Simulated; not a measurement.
# Br2Zr, PBE: a self-consistent calculation at fixed positions

Program: an electronic-structure code (development build), plane waves with its own PAW datasets. The cell is a known structure type with other elements put in, then strained and with its atoms displaced. It was generated, and needn't be a real material.

## Input

Lengths are in Å, energies in eV and positions fractional. Keys for the starting density, mixing and convergence are left out.

```yaml
crystal:
  lattice:
    - [3.583091, -0.022391, -0.010605]
    - [-1.810937, 3.063588, 0.003616]
    - [-1.818266, 1.02494, 6.952392]
  atoms:
    - { symbol: Br, position: [0.478408, 0.667263, 0.245891] }
    - { symbol: Zr, position: [0.848806, 0.942656, 0.974868] }
    - { symbol: Br, position: [0.140493, 0.773536, 0.741069] }
kpoints:
  mp_grid: { grid: [6, 6, 3], shift: [0.5, 0.0, 0.0] }
magnetization:
  spin_polarized: false
scf:
  occupations: { method: fermi_dirac, width: 0.0102 }
  lower_state_search: "off"
hamiltonian:
  pseudopotentials: { kind: paw }
  xc: pbe
basis:
  ecutwfc: 420
```

## Result

- Free energy: -9752.8144 eV per cell, -3250.9381 eV per atom (its zero depends on the PAW datasets)
- Energy extrapolated to zero smearing: -9752.8144 eV per cell
- Valence electrons: 26
- k-points at the start of the run: 54
- Spin: not polarised

Electrons near each atom are the smooth valence density's integral over a sphere (radii in Å: Br 1.40, Zr 1.40). The spheres may overlap, only waves up to 11 Å⁻¹ are summed, and the values aren't ionic charges.

| Atom | Electrons |
|---|---|
| Br 1 | 6.25 |
| Zr 2 | 10.27 |
| Br 3 | 6.30 |

Long-wave Fourier components of the smooth valence density, as its integral over the cell times exp(-iG·r), in electrons:

| h k l | d, Å | Re | Im |
|---|---|---|---|
| 0 0 1 | 6.948 | 9.97 | 1.59 |
| 0 0 2 | 3.474 | -0.51 | 1.63 |
| 1 -1 -1 | 3.075 | 0.71 | 5.80 |
| 1 0 0 | 3.038 | 2.32 | 2.29 |
| 0 1 0 | 3.021 | 4.57 | 7.40 |
| 1 -1 0 | 2.974 | 4.04 | 3.74 |
| 1 0 -1 | 2.952 | 2.01 | -0.24 |
| 0 1 1 | 2.928 | 4.62 | 4.50 |
| 1 -1 -2 | 2.674 | 5.60 | 0.77 |
| 1 0 1 | 2.640 | 3.39 | 8.20 |
| 0 1 -1 | 2.635 | 5.11 | -0.46 |
| 1 -1 1 | 2.486 | 6.63 | 1.31 |
| 1 0 -2 | 2.480 | 4.39 | 4.38 |
| 0 1 2 | 2.461 | 4.49 | -0.49 |

This state isn't known to be the ground state.
